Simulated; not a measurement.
# BHSnCa, PBE: a self-consistent calculation at fixed positions

Program: an electronic-structure code (development build), plane waves with its own PAW datasets. The cell is a known structure type with other elements put in, then strained and with its atoms displaced. It was generated, and needn't be a real material.

## Input

Lengths are in Å, energies in eV and positions fractional. Keys for the starting density, mixing and convergence are left out.

```yaml
crystal:
  lattice:
    - [2.017126, 3.476916, 0.040728]
    - [-2.0037, 3.469164, 0.030081]
    - [0.012311, 0.047269, 4.583376]
  atoms:
    - { symbol: B, position: [0.646907, 0.629294, 0.545073] }
    - { symbol: H, position: [0.668338, 0.695359, 0.929987] }
    - { symbol: Sn, position: [0.39417, 0.288532, 0.436916] }
    - { symbol: Ca, position: [0.004316, 0.987594, 0.014222] }
kpoints:
  mp_grid: { grid: [5, 5, 4], shift: [0.0, 0.5, 0.5] }
magnetization:
  spin_polarized: false
scf:
  occupations: { method: fermi_dirac, width: 0.0234 }
  lower_state_search: "off"
hamiltonian:
  pseudopotentials: { kind: paw }
  xc: pbe
basis:
  ecutwfc: 420
```

## Result

- Free energy: -8012.1597 eV per cell, -2003.0399 eV per atom (its zero depends on the PAW datasets)
- Energy extrapolated to zero smearing: -8012.1593 eV per cell
- Valence electrons: 28
- k-points at the start of the run: 50
- Spin: not polarised

Electrons near each atom are the smooth valence density's integral over a sphere (radii in Å: B 1.15, H 0.66, Sn 1.40, Ca 1.40). The spheres may overlap, only waves up to 11 Å⁻¹ are summed, and the values aren't ionic charges.

| Atom | Electrons |
|---|---|
| B 1 | 2.56 |
| H 2 | 0.62 |
| Sn 3 | 12.55 |
| Ca 4 | 8.53 |

Long-wave Fourier components of the smooth valence density, as its integral over the cell times exp(-iG·r), in electrons:

| h k l | d, Å | Re | Im |
|---|---|---|---|
| 0 0 1 | 4.583 | -3.79 | -3.91 |
| 1 0 0 | 3.485 | -2.39 | -3.86 |
| 0 1 0 | 3.474 | 2.58 | -6.52 |
| 1 1 0 | 3.473 | 1.67 | 6.47 |
| 1 1 1 | 2.795 | 11.2 | -4.91 |
| 1 0 1 | 2.794 | 8.82 | 5.38 |
| 0 1 1 | 2.776 | 4.10 | 6.87 |
| 0 1 -1 | 2.761 | 10.7 | 6.96 |
| 1 0 -1 | 2.755 | 13.3 | 2.24 |
| 1 1 -1 | 2.741 | 4.54 | -5.93 |
| 0 0 2 | 2.291 | 9.57 | 3.64 |
| 1 -1 0 | 2.010 | 8.53 | -3.59 |
| 2 1 0 | 2.010 | 8.95 | -2.26 |
| 1 2 0 | 2.003 | 9.34 | 1.42 |

This state isn't known to be the ground state.
